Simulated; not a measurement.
# Te4Cu5Al8, r2SCAN: a self-consistent calculation at fixed positions

Program: an electronic-structure code (development build), plane waves with its own PAW datasets. The system is an isolated atom, molecule or cluster in a periodic box.

## Input

Lengths are in Å, energies in eV and positions fractional. Keys for the starting density, mixing and convergence are left out.

```yaml
crystal:
  lattice:
    - [19.283251, 0.0, 0.0]
    - [0.0, 18.675598, 0.0]
    - [0.0, 0.0, 19.353373]
  atoms:
    - { symbol: Te, position: [0.524422696, 0.406065017, 0.586834178] }
    - { symbol: Cu, position: [0.297114547, 0.451342132, 0.495503674] }
    - { symbol: Al, position: [0.432612869, 0.306781838, 0.569536479] }
    - { symbol: Al, position: [0.424699054, 0.351292486, 0.367500079] }
    - { symbol: Cu, position: [0.641325932, 0.359097986, 0.569796988] }
    - { symbol: Te, position: [0.510297311, 0.449865596, 0.379406308] }
    - { symbol: Cu, position: [0.489236858, 0.543931539, 0.296038031] }
    - { symbol: Al, position: [0.633258862, 0.402619156, 0.364052068] }
    - { symbol: Al, position: [0.512805759, 0.455739226, 0.703961969] }
    - { symbol: Te, position: [0.381691655, 0.549385916, 0.515279836] }
    - { symbol: Al, position: [0.371143417, 0.601753957, 0.634245287] }
    - { symbol: Al, position: [0.361670237, 0.644895767, 0.426997153] }
    - { symbol: Te, position: [0.584728586, 0.597901138, 0.508942675] }
    - { symbol: Cu, position: [0.576137484, 0.648575508, 0.629152078] }
    - { symbol: Al, position: [0.702885453, 0.548665173, 0.494767355] }
    - { symbol: Cu, position: [0.50158154, 0.502810176, 0.496996778] }
    - { symbol: Al, position: [0.562855551, 0.693218162, 0.426047604] }
kpoints:
  mp_grid: { grid: [1, 1, 1], shift: [0.0, 0.0, 0.0] }
magnetization:
  spin_polarized: false
scf:
  occupations: { method: fermi_dirac }
  lower_state_search: "off"
hamiltonian:
  pseudopotentials: { kind: paw }
  xc: r2scan
total_charge: -1
basis:
  ecutwfc: 500
```

## Result

- Free energy: -65434.9992 eV per cell, -3849.1176 eV per atom (its zero depends on the PAW datasets)
- Energy extrapolated to zero smearing: -65434.7634 eV per cell
- Valence electrons: 184
- k-points at the start of the run: 1
- Spin: not polarised

Electrons near each atom are the smooth valence density's integral over a sphere (radii in Å: Te 1.40, Cu 1.40, Al 1.40). The spheres may overlap, only waves up to 11 Å⁻¹ are summed, and the values aren't ionic charges.

| Atom | Electrons |
|---|---|
| Te 1 | 14.39 |
| Cu 2 | 18.15 |
| Al 3 | 1.69 |
| Al 4 | 1.76 |
| Cu 5 | 18.17 |
| Te 6 | 14.41 |
| Cu 7 | 18.18 |
| Al 8 | 1.71 |
| Al 9 | 1.78 |
| Te 10 | 14.40 |
| Al 11 | 1.74 |
| Al 12 | 1.74 |
| Te 13 | 14.45 |
| Cu 14 | 18.13 |
| Al 15 | 1.77 |
| Cu 16 | 18.78 |
| Al 17 | 1.80 |

Long-wave Fourier components of the smooth valence density, as its integral over the cell times exp(-iG·r), in electrons:

| h k l | d, Å | Re | Im |
|---|---|---|---|
| 0 0 1 | 19.353 | -147 | 1.58 |
| 1 0 0 | 19.283 | -146 | 4.35 |
| 0 1 0 | 18.676 | -150 | 0.73 |
| 1 0 1 | 13.660 | 101 | 1.12 |
| 1 0 -1 | 13.660 | 125 | -3.28 |
| 0 1 1 | 13.439 | 120 | 8.64 |
| 0 1 -1 | 13.439 | 120 | -3.02 |
| 1 1 0 | 13.415 | 119 | -1.37 |
| 1 -1 0 | 13.415 | 120 | 8.62 |
| 1 1 1 | 11.025 | -83.7 | -12.0 |
| 1 1 -1 | 11.025 | -99.2 | 3.93 |
| 1 -1 1 | 11.025 | -84.6 | -15.3 |
| 1 -1 -1 | 11.025 | -98.9 | 1.36 |
| 0 0 2 | 9.677 | 73.8 | -20.0 |

This state isn't known to be the ground state.
